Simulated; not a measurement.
# Sb4Zr4Pd4, BLYP: a self-consistent calculation at fixed positions

Program: an electronic-structure code (development build), plane waves with its own PAW datasets. The cell matches entry 1526315 of the Crystallography Open Database, at 1.044 times its volume per atom.

## Input

Lengths are in Å, energies in eV and positions fractional. Keys for the starting density, mixing and convergence are left out.

```yaml
crystal:
  lattice:
    - [6.91260026, 0.0, 0.0]
    - [0.0, 4.35106289, 0.0]
    - [0.0, 0.0, 7.98388084]
  atoms:
    - { symbol: Sb, position: [0.2584, 0.25, 0.109] }
    - { symbol: Sb, position: [0.2416, 0.75, 0.609] }
    - { symbol: Sb, position: [0.7584, 0.25, 0.391] }
    - { symbol: Sb, position: [0.7416, 0.75, 0.891] }
    - { symbol: Zr, position: [0.5201, 0.25, 0.6983] }
    - { symbol: Zr, position: [0.9799, 0.75, 0.1983] }
    - { symbol: Zr, position: [0.0201, 0.25, 0.8017] }
    - { symbol: Zr, position: [0.4799, 0.75, 0.3017] }
    - { symbol: Pd, position: [0.6549, 0.25, 0.068] }
    - { symbol: Pd, position: [0.8451, 0.75, 0.568] }
    - { symbol: Pd, position: [0.1549, 0.25, 0.432] }
    - { symbol: Pd, position: [0.3451, 0.75, 0.932] }
kpoints:
  mp_grid: { grid: [3, 4, 3], shift: [0.0, 0.5, 0.5] }
magnetization:
  spin_polarized: false
scf:
  occupations: { method: gaussian, width: 0.0282 }
  lower_state_search: "off"
hamiltonian:
  pseudopotentials: { kind: paw }
  xc: blyp
basis:
  ecutwfc: 420
```

## Result

- Free energy: -70748.2082 eV per cell, -5895.6840 eV per atom (its zero depends on the PAW datasets)
- Energy extrapolated to zero smearing: -70748.2041 eV per cell
- Valence electrons: 180
- k-points at the start of the run: 8
- Spin: not polarised

Electrons near each atom are the smooth valence density's integral over a sphere (radii in Å: Sb 1.40, Zr 1.40, Pd 1.40). The spheres may overlap, only waves up to 11 Å⁻¹ are summed, and the values aren't ionic charges.

| Atom | Electrons |
|---|---|
| Sb 1 | 13.42 |
| Sb 2 | 13.42 |
| Sb 3 | 13.42 |
| Sb 4 | 13.42 |
| Zr 5 | 9.97 |
| Zr 6 | 9.97 |
| Zr 7 | 9.97 |
| Zr 8 | 9.97 |
| Pd 9 | 17.47 |
| Pd 10 | 17.47 |
| Pd 11 | 17.47 |
| Pd 12 | 17.47 |

Long-wave Fourier components of the smooth valence density, as its integral over the cell times exp(-iG·r), in electrons:

| h k l | d, Å | Re | Im |
|---|---|---|---|
| 1 0 1 | 5.226 | -22.0 | 0.00 |
| 1 0 -1 | 5.226 | -22.0 | 0.00 |
| 0 0 2 | 3.992 | 20.6 | 0.00 |
| 0 1 1 | 3.821 | -21.0 | 0.00 |
| 0 1 -1 | 3.821 | 21.0 | 0.00 |
| 1 0 2 | 3.457 | -4.48 | 0.00 |
| 1 0 -2 | 3.457 | 4.48 | 0.00 |
| 2 0 0 | 3.456 | -32.0 | 0.00 |
| 1 1 1 | 3.344 | 7.00 | 0.00 |
| 1 1 -1 | 3.344 | 7.00 | 0.00 |
| 1 -1 1 | 3.344 | -7.00 | 0.00 |
| 1 -1 -1 | 3.344 | -7.00 | 0.00 |
| 2 0 1 | 3.172 | -10.4 | 0.00 |
| 2 0 -1 | 3.172 | 10.4 | 0.00 |

This state isn't known to be the ground state.
